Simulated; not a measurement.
# CuPt, PBE +U with spin-orbit coupling: a self-consistent calculation at fixed positions

Program: an electronic-structure code (development build), plane waves with its own PAW datasets. The cell matches entry 5910049 of the Crystallography Open Database, at 0.987 times its volume per atom.

## Input

Lengths are in Å, energies in eV and positions fractional. Keys for the starting density, mixing and convergence are left out.

```yaml
crystal:
  lattice:
    - [3.753931, 0.0, 0.0]
    - [-0.035379, 3.753762, 0.0]
    - [-0.035379, -0.035717, 3.753593]
  atoms:
    - { symbol: Cu, position: [0.0, 0.0, 0.0], spin: 1, spin_axis: [-0.00942, -0.00951, 0.99991] }
    - { symbol: Pt, position: [0.5, 0.5, 0.5] }
kpoints:
  mp_grid: { grid: [5, 5, 5], shift: [0.0, 0.0, 0.0] }
magnetization:
  noncollinear: true
  spin_orbit: true
scf:
  occupations: { method: fermi_dirac }
hamiltonian:
  pseudopotentials: { kind: paw_fr }
  xc: pbe
  hubbard:
    projectors: all-electron-ortho-atomic
    sites: [{ species: Cu, l: d, u_eff: 3.8 }]
basis:
  ecutwfc: 420
```

## Result

- Free energy: -19179.6644 eV per cell, -9589.8322 eV per atom (its zero depends on the PAW datasets)
- Energy extrapolated to zero smearing: -19179.6104 eV per cell
- Valence electrons: 37
- k-points at the start of the run: 39
- Spin: spinor wavefunctions, with every site's spin moment under 0.01 μB

Electrons near each atom are the smooth valence density's integral over a sphere (radii in Å: Cu 1.40, Pt 1.40). The spheres may overlap, only waves up to 11 Å⁻¹ are summed, and the values aren't ionic charges.

| Atom | Electrons |
|---|---|
| Cu 1 | 17.91 |
| Pt 2 | 16.40 |

Eigenvalues of the Hubbard occupation matrices (spin and orbital together):

- Cu 1 3d: 0.98 0.98 0.99 0.99 0.99 0.99 1.00 1.00 1.00 1.00

Long-wave Fourier components of the smooth valence density, as its integral over the cell times exp(-iG·r), in electrons:

| h k l | d, Å | Re | Im |
|---|---|---|---|
| 0 1 0 | 3.754 | 3.00 | 0.00 |
| 1 0 0 | 3.754 | 3.00 | 0.00 |
| 0 0 1 | 3.754 | 3.00 | 0.00 |
| 0 1 -1 | 2.667 | 23.3 | 0.00 |
| 1 0 -1 | 2.667 | 23.3 | 0.00 |
| 1 -1 0 | 2.667 | 23.3 | 0.00 |
| 1 1 0 | 2.642 | 23.2 | 0.00 |
| 0 1 1 | 2.642 | 23.2 | 0.00 |
| 1 0 1 | 2.642 | 23.2 | 0.00 |
| 1 1 -1 | 2.174 | 4.84 | 0.00 |
| 1 -1 1 | 2.174 | 4.84 | 0.00 |
| 1 -1 -1 | 2.174 | 4.84 | 0.00 |
| 1 1 1 | 2.147 | 4.88 | 0.00 |
| 0 2 0 | 1.877 | 16.7 | 0.00 |

This state isn't known to be the ground state.
